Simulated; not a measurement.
# AuCe, a composed functional: a self-consistent calculation at fixed positions

Program: an electronic-structure code (development build), plane waves with its own PAW datasets. The cell is a known structure type with other elements put in, then strained and with its atoms displaced. It was generated, and needn't be a real material.

## Input

Lengths are in Å, energies in eV and positions fractional. Keys for the starting density, mixing and convergence are left out.

```yaml
crystal:
  lattice:
    - [3.668889, -0.002658, -0.006698]
    - [-0.002658, 3.677484, 0.005577]
    - [-0.006698, 0.005577, 3.668019]
  atoms:
    - { symbol: Au, position: [0.016411, 0.076943, 0.017305] }
    - { symbol: Ce, position: [0.549508, 0.611966, 0.468829] }
kpoints:
  mp_grid: { grid: [5, 5, 5], shift: [0.5, 0.0, 0.0] }
magnetization:
  spin_polarized: false
scf:
  occupations: { method: fermi_dirac }
  lower_state_search: standard
hamiltonian:
  pseudopotentials: { kind: paw }
  xc: { exchange: r2scan, correlation: pbe }
basis:
  ecutwfc: 500
```

## Result

- Free energy: -19751.5965 eV per cell, -9875.7982 eV per atom (its zero depends on the PAW datasets)
- Energy extrapolated to zero smearing: -19751.4937 eV per cell
- Valence electrons: 31
- k-points at the start of the run: 63
- Spin: not polarised

Electrons near each atom are the smooth valence density's integral over a sphere (radii in Å: Au 1.40, Ce 1.40). The spheres may overlap, only waves up to 11 Å⁻¹ are summed, and the values aren't ionic charges.

| Atom | Electrons |
|---|---|
| Au 1 | 17.95 |
| Ce 2 | 9.31 |

Long-wave Fourier components of the smooth valence density, as its integral over the cell times exp(-iG·r), in electrons:

| h k l | d, Å | Re | Im |
|---|---|---|---|
| 0 1 0 | 3.678 | 7.54 | -2.44 |
| 1 0 0 | 3.669 | 7.88 | 0.46 |
| 0 0 1 | 3.668 | 7.69 | -2.69 |
| 0 1 1 | 2.601 | 11.4 | -7.32 |
| 1 -1 0 | 2.599 | 12.6 | 5.06 |
| 1 0 -1 | 2.599 | 13.1 | -1.58 |
| 1 1 0 | 2.595 | 10.2 | -8.47 |
| 0 1 -1 | 2.593 | 11.5 | -6.33 |
| 1 0 1 | 2.589 | 13.2 | -2.51 |
| 1 -1 -1 | 2.126 | 4.80 | 3.22 |
| 1 1 -1 | 2.119 | 6.10 | -1.63 |
| 1 1 1 | 2.118 | 4.51 | -3.44 |
| 1 -1 1 | 2.116 | 5.70 | 0.94 |
| 0 2 0 | 1.839 | 3.58 | -5.82 |

This state isn't known to be the ground state.
